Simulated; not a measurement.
# La3As4Li4, r2SCAN: a self-consistent calculation at fixed positions

Program: an electronic-structure code (development build), plane waves with its own PAW datasets. The cell is a known structure type with other elements put in, then strained and with its atoms displaced. It was generated, and needn't be a real material.

## Input

Lengths are in Å, energies in eV and positions fractional. Keys for the starting density, mixing and convergence are left out.

```yaml
crystal:
  lattice:
    - [-0.005962, 6.692399, 0.023179]
    - [4.45892, -0.003909, -0.022078]
    - [2.263193, 3.318972, -7.404258]
  atoms:
    - { symbol: La, position: [0.989408, 0.00605, 0.97656] }
    - { symbol: La, position: [0.627128, 0.136353, 0.743241] }
    - { symbol: La, position: [0.379667, 0.84539, 0.255972] }
    - { symbol: As, position: [0.693667, 0.51264, 0.990128] }
    - { symbol: As, position: [0.297254, 0.510406, 0.008861] }
    - { symbol: As, position: [0.231758, 0.230142, 0.558878] }
    - { symbol: As, position: [0.802765, 0.771918, 0.405164] }
    - { symbol: Li, position: [0.593281, 0.32773, 0.365999] }
    - { symbol: Li, position: [0.027743, 0.332462, 0.34676] }
    - { symbol: Li, position: [0.392468, 0.67764, 0.646806] }
    - { symbol: Li, position: [0.001282, 0.660842, 0.63119] }
kpoints:
  mp_grid: { grid: [3, 4, 3], shift: [0.0, 0.0, 0.0] }
magnetization:
  spin_polarized: false
scf:
  occupations: { method: gaussian, width: 0.1192 }
  lower_state_search: "off"
hamiltonian:
  pseudopotentials: { kind: paw }
  xc: r2scan
basis:
  ecutwfc: 500
```

## Result

- Free energy: -39084.7155 eV per cell, -3553.1560 eV per atom (its zero depends on the PAW datasets)
- Energy extrapolated to zero smearing: -39084.6930 eV per cell
- Valence electrons: 105
- k-points at the start of the run: 19
- Spin: not polarised

Electrons near each atom are the smooth valence density's integral over a sphere (radii in Å: La 1.40, As 1.40, Li 1.40). The spheres may overlap, only waves up to 11 Å⁻¹ are summed, and the values aren't ionic charges.

| Atom | Electrons |
|---|---|
| La 1 | 8.26 |
| La 2 | 8.25 |
| La 3 | 8.27 |
| As 4 | 14.26 |
| As 5 | 14.20 |
| As 6 | 14.28 |
| As 7 | 14.17 |
| Li 8 | 3.05 |
| Li 9 | 2.94 |
| Li 10 | 2.88 |
| Li 11 | 2.88 |

Long-wave Fourier components of the smooth valence density, as its integral over the cell times exp(-iG·r), in electrons:

| h k l | d, Å | Re | Im |
|---|---|---|---|
| 0 0 1 | 7.404 | 4.80 | -1.50 |
| 1 0 0 | 6.114 | -5.26 | -0.73 |
| 1 0 1 | 6.083 | -4.75 | 1.77 |
| 0 1 1 | 4.281 | -3.13 | 3.86 |
| 0 1 0 | 4.258 | -11.4 | 1.93 |
| 1 0 -1 | 3.986 | -8.86 | 2.99 |
| 1 0 2 | 3.960 | -13.9 | -0.23 |
| 1 -1 0 | 3.714 | 22.4 | 0.01 |
| 1 1 1 | 3.708 | 23.7 | 0.16 |
| 0 0 2 | 3.702 | 28.3 | 4.59 |
| 2 0 1 | 3.346 | 12.6 | -2.18 |
| 1 -1 -1 | 3.336 | -6.61 | 4.97 |
| 0 1 2 | 3.325 | -31.2 | -1.05 |
| 1 1 2 | 3.321 | -3.42 | -0.41 |

This state isn't known to be the ground state.
